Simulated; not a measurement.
# KAs2Li, LDA: a self-consistent calculation at fixed positions

Program: an electronic-structure code (development build), plane waves with its own PAW datasets. The cell is a known structure type with other elements put in, at an estimated volume, with no exact symmetry. It was generated, and needn't be a real material.

## Input

Lengths are in Å, energies in eV and positions fractional. Keys for the starting density, mixing and convergence are left out.

```yaml
crystal:
  lattice:
    - [-0.07426831, 3.40423286, 3.38172945]
    - [3.4640677, -0.06941847, 3.37687961]
    - [3.59223622, 3.52755254, -0.19758699]
  atoms:
    - { symbol: K, position: [0.448943, 0.480709, 0.525108] }
    - { symbol: As, position: [0.292807, 0.270114, 0.191976] }
    - { symbol: As, position: [0.703591, 0.765435, 0.78519] }
    - { symbol: Li, position: [0.953215, 0.980821, 0.98067] }
kpoints:
  mp_grid: { grid: [5, 5, 4], shift: [0.0, 0.5, 0.0] }
magnetization:
  spin_polarized: false
scf:
  occupations: { method: gaussian, width: 0.0784 }
  lower_state_search: "off"
hamiltonian:
  pseudopotentials: { kind: paw }
  xc: lda
basis:
  ecutwfc: 420
```

## Result

- Free energy: -11245.0221 eV per cell, -2811.2555 eV per atom (its zero depends on the PAW datasets)
- Energy extrapolated to zero smearing: -11245.0173 eV per cell
- Valence electrons: 42
- k-points at the start of the run: 51
- Spin: not polarised

Electrons near each atom are the smooth valence density's integral over a sphere (radii in Å: K 1.40, As 1.40, Li 1.40). The spheres may overlap, only waves up to 11 Å⁻¹ are summed, and the values aren't ionic charges.

| Atom | Electrons |
|---|---|
| K 1 | 8.04 |
| As 2 | 13.78 |
| As 3 | 13.79 |
| Li 4 | 2.61 |

Long-wave Fourier components of the smooth valence density, as its integral over the cell times exp(-iG·r), in electrons:

| h k l | d, Å | Re | Im |
|---|---|---|---|
| 0 0 1 | 4.231 | 2.70 | 1.79 |
| 1 0 0 | 4.036 | -10.4 | -1.42 |
| 0 1 0 | 4.032 | -4.45 | -0.46 |
| 1 1 1 | 3.923 | -4.08 | -0.63 |
| 0 1 1 | 3.561 | -13.6 | 1.13 |
| 1 0 1 | 3.496 | -14.4 | -0.08 |
| 1 1 0 | 3.470 | -13.9 | 5.35 |
| 1 0 -1 | 2.559 | 20.4 | 1.35 |
| 0 1 -1 | 2.533 | 22.3 | -1.93 |
| 1 1 2 | 2.511 | 22.2 | 2.26 |
| 1 -1 0 | 2.479 | 22.2 | 3.15 |
| 1 2 1 | 2.417 | 21.8 | 0.17 |
| 2 1 1 | 2.398 | 20.5 | 3.14 |
| 0 1 2 | 2.193 | -10.4 | 0.94 |

This state isn't known to be the ground state.
